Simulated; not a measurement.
# NiAgO2, PBE with on-site exact exchange: a self-consistent calculation at fixed positions

Program: an electronic-structure code (development build), plane waves with its own PAW datasets. The cell is strained, with displaced atoms. It was generated, and needn't be a real material.

## Input

Lengths are in Å, energies in eV and positions fractional. Keys for the starting density, mixing and convergence are left out.

```yaml
crystal:
  lattice:
    - [2.958446, -0.067142, -0.000376]
    - [-1.537369, 2.636484, -0.103114]
    - [0.037981, -1.983796, 6.267969]
  atoms:
    - { symbol: Ni, position: [0.514118, 0.997582, 0.497634] }
    - { symbol: Ag, position: [0.998118, 0.009416, 0.000597] }
    - { symbol: O, position: [0.120203, 0.227196, 0.346105] }
    - { symbol: O, position: [0.877659, 0.769593, 0.657573] }
kpoints:
  mp_grid: { grid: [7, 7, 3], shift: [0.0, 0.0, 0.5] }
magnetization:
  spin_polarized: true
scf:
  occupations: { method: fermi_dirac }
hamiltonian:
  pseudopotentials: { kind: paw }
  xc: pbe
  hubbard:
    projectors: all-electron-ortho-atomic
    sites: [{ species: Ni, l: d, exx: { coeff: 0.28 } }]
basis:
  ecutwfc: 420
```

## Result

- Free energy: -14550.3013 eV per cell, -3637.5753 eV per atom (its zero depends on the PAW datasets)
- Energy extrapolated to zero smearing: -14550.2781 eV per cell
- Valence electrons: 49
- k-points at the start of the run: 74
- Spin: collinear
- Total spin moment of the cell: about 1.0 μB

Electrons near each atom are the smooth valence density's integral over a sphere (radii in Å: Ni 1.38, Ag 1.40, O 0.95). The spheres may overlap, only waves up to 11 Å⁻¹ are summed, and the values aren't ionic charges. The spin moments are the program's own, from other spheres that don't overlap.

| Atom | Electrons | Spin moment, μB |
|---|---|---|
| Ni 1 | 18.17 | 1.29 |
| Ag 2 | 18.04 | -0.06 |
| O 3 | 5.66 | -0.14 |
| O 4 | 5.64 | -0.16 |

Eigenvalues of the Hubbard occupation matrices (spin up; spin down):

- Ni 1 3d: 0.80 0.94 0.99 0.99 0.99; 0.18 0.22 0.99 1.00 1.00

Long-wave Fourier components of the smooth valence density, as its integral over the cell times exp(-iG·r), in electrons:

| h k l | d, Å | Re | Im |
|---|---|---|---|
| 0 0 1 | 6.184 | -5.79 | -0.23 |
| 0 0 2 | 3.092 | 23.0 | 0.38 |
| 0 1 -1 | 2.598 | 4.71 | -0.49 |
| 1 -1 0 | 2.581 | 4.96 | 2.06 |
| 1 -1 1 | 2.546 | 23.9 | -0.37 |
| 1 0 0 | 2.484 | 4.20 | 1.23 |
| 1 0 -1 | 2.458 | 23.9 | -1.05 |
| 0 1 0 | 2.449 | 23.6 | -0.44 |
| 0 1 -2 | 2.345 | 14.8 | -0.93 |
| 1 -1 -1 | 2.245 | 14.3 | -0.68 |
| 1 -1 2 | 2.179 | -7.54 | 1.57 |
| 1 0 1 | 2.177 | 13.9 | -0.72 |
| 1 0 -2 | 2.126 | -7.64 | 1.29 |
| 0 0 3 | 2.062 | 4.31 | -0.79 |

This state isn't known to be the ground state.
